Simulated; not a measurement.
# H2S, a composed functional: a self-consistent calculation at fixed positions

Program: an electronic-structure code (development build), plane waves with its own PAW datasets. The cell is a known structure type with other elements put in, at an estimated volume, with no exact symmetry. It was generated, and needn't be a real material.

## Input

Lengths are in Å, energies in eV and positions fractional. Keys for the starting density, mixing and convergence are left out.

```yaml
crystal:
  lattice:
    - [0.06615843, 2.79970227, 2.79320819]
    - [2.76333384, 0.06304933, 2.79631829]
    - [2.78372509, 2.82320262, 0.04265808]
  atoms:
    - { symbol: H, position: [0.221139, 0.187725, 0.298065] }
    - { symbol: H, position: [0.704094, 0.772848, 0.798914] }
    - { symbol: S, position: [0.992511, 0.019162, 0.005811] }
kpoints:
  mp_grid: { grid: [6, 6, 6], shift: [0.0, 0.5, 0.0] }
magnetization:
  spin_polarized: false
scf:
  occupations: { method: gaussian, width: 0.0793 }
  lower_state_search: "off"
hamiltonian:
  pseudopotentials: { kind: paw }
  xc: { exchange: { pbe: 0.58, slater: 0.42 }, correlation: pbesol }
basis:
  ecutwfc: 420
```

## Result

- Free energy: -911.7799 eV per cell, -303.9266 eV per atom (its zero depends on the PAW datasets)
- Energy extrapolated to zero smearing: -911.7787 eV per cell
- Valence electrons: 8
- k-points at the start of the run: 108
- Spin: not polarised

Electrons near each atom are the smooth valence density's integral over a sphere (radii in Å: H 0.66, S 1.32). The spheres may overlap, only waves up to 11 Å⁻¹ are summed, and the values aren't ionic charges.

| Atom | Electrons |
|---|---|
| H 1 | 0.38 |
| H 2 | 0.38 |
| S 3 | 4.85 |

Long-wave Fourier components of the smooth valence density, as the integral over the cell of the density times exp(-iG·r), in electrons:

| h k l | d, Å | Re | Im |
|---|---|---|---|
| 1 1 1 | 3.258 | 2.61 | -0.34 |
| 0 0 1 | 3.192 | 2.76 | -0.09 |
| 0 1 0 | 3.161 | 2.96 | -0.29 |
| 1 0 0 | 3.155 | 2.66 | 0.10 |
| 1 0 1 | 2.779 | 1.24 | 0.09 |
| 1 1 0 | 2.773 | 1.30 | -0.54 |
| 0 1 1 | 2.739 | 1.21 | -0.16 |
| 1 1 2 | 1.982 | 1.22 | -0.25 |
| 2 1 1 | 1.976 | 1.21 | 0.14 |
| 1 2 1 | 1.965 | 1.13 | -0.04 |
| 0 1 -1 | 1.949 | 1.11 | 0.19 |
| 1 0 -1 | 1.933 | 1.05 | 0.35 |
| 1 -1 0 | 1.921 | 1.09 | 0.16 |
| 2 1 2 | 1.697 | 0.33 | 0.00 |

This state isn't known to be the ground state.
